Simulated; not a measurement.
# Pb3Sr, r2SCAN: a self-consistent calculation at fixed positions

Program: an electronic-structure code (development build), plane waves with its own PAW datasets. The cell is a known structure type with other elements put in, then strained and with its atoms displaced. It was generated, and needn't be a real material.

## Input

Lengths are in Å, energies in eV and positions fractional. Keys for the starting density, mixing and convergence are left out.

```yaml
crystal:
  lattice:
    - [4.898479, 0.164651, 0.04592]
    - [0.164651, 4.803144, -0.005171]
    - [0.04592, -0.005171, 4.832677]
  atoms:
    - { symbol: Pb, position: [0.97781, 0.508541, 0.494281] }
    - { symbol: Pb, position: [0.48247, 0.034343, 0.53373] }
    - { symbol: Pb, position: [0.53164, 0.492586, 0.01869] }
    - { symbol: Sr, position: [0.989518, 0.015622, 0.981901] }
kpoints:
  mp_grid: { grid: [4, 4, 4], shift: [0.5, 0.0, 0.0] }
magnetization:
  spin_polarized: false
scf:
  occupations: { method: cold, width: 0.1175 }
  lower_state_search: "off"
hamiltonian:
  pseudopotentials: { kind: paw }
  xc: r2scan
basis:
  ecutwfc: 500
```

## Result

- Free energy: -39319.0247 eV per cell, -9829.7562 eV per atom (its zero depends on the PAW datasets)
- Energy extrapolated to zero smearing: -39319.0232 eV per cell
- Valence electrons: 52
- k-points at the start of the run: 32
- Spin: not polarised

Electrons near each atom are the smooth valence density's integral over a sphere (radii in Å: Pb 1.40, Sr 1.40). The spheres may overlap, only waves up to 11 Å⁻¹ are summed, and the values aren't ionic charges.

| Atom | Electrons |
|---|---|
| Pb 1 | 12.09 |
| Pb 2 | 12.08 |
| Pb 3 | 12.10 |
| Sr 4 | 8.13 |

Long-wave Fourier components of the smooth valence density, as the integral over the cell of the density times exp(-iG·r), in electrons:

| h k l | d, Å | Re | Im |
|---|---|---|---|
| 1 0 0 | 4.889 | -3.54 | 2.91 |
| 0 0 1 | 4.832 | -3.57 | 1.41 |
| 0 1 0 | 4.795 | -3.94 | -2.90 |
| 1 1 0 | 3.546 | -3.30 | -1.33 |
| 1 0 1 | 3.470 | -2.86 | 1.27 |
| 0 1 -1 | 3.409 | -3.28 | -3.23 |
| 1 0 -1 | 3.405 | -3.62 | 2.24 |
| 0 1 1 | 3.398 | -2.45 | 4.05 |
| 1 -1 0 | 3.313 | -2.93 | -5.39 |
| 1 1 1 | 2.874 | 25.1 | -2.92 |
| 1 1 -1 | 2.843 | 25.4 | 0.24 |
| 1 -1 1 | 2.752 | 23.6 | 1.03 |
| 1 -1 -1 | 2.713 | 22.9 | 3.80 |
| 2 0 0 | 2.445 | 20.1 | 1.10 |

This state isn't known to be the ground state.
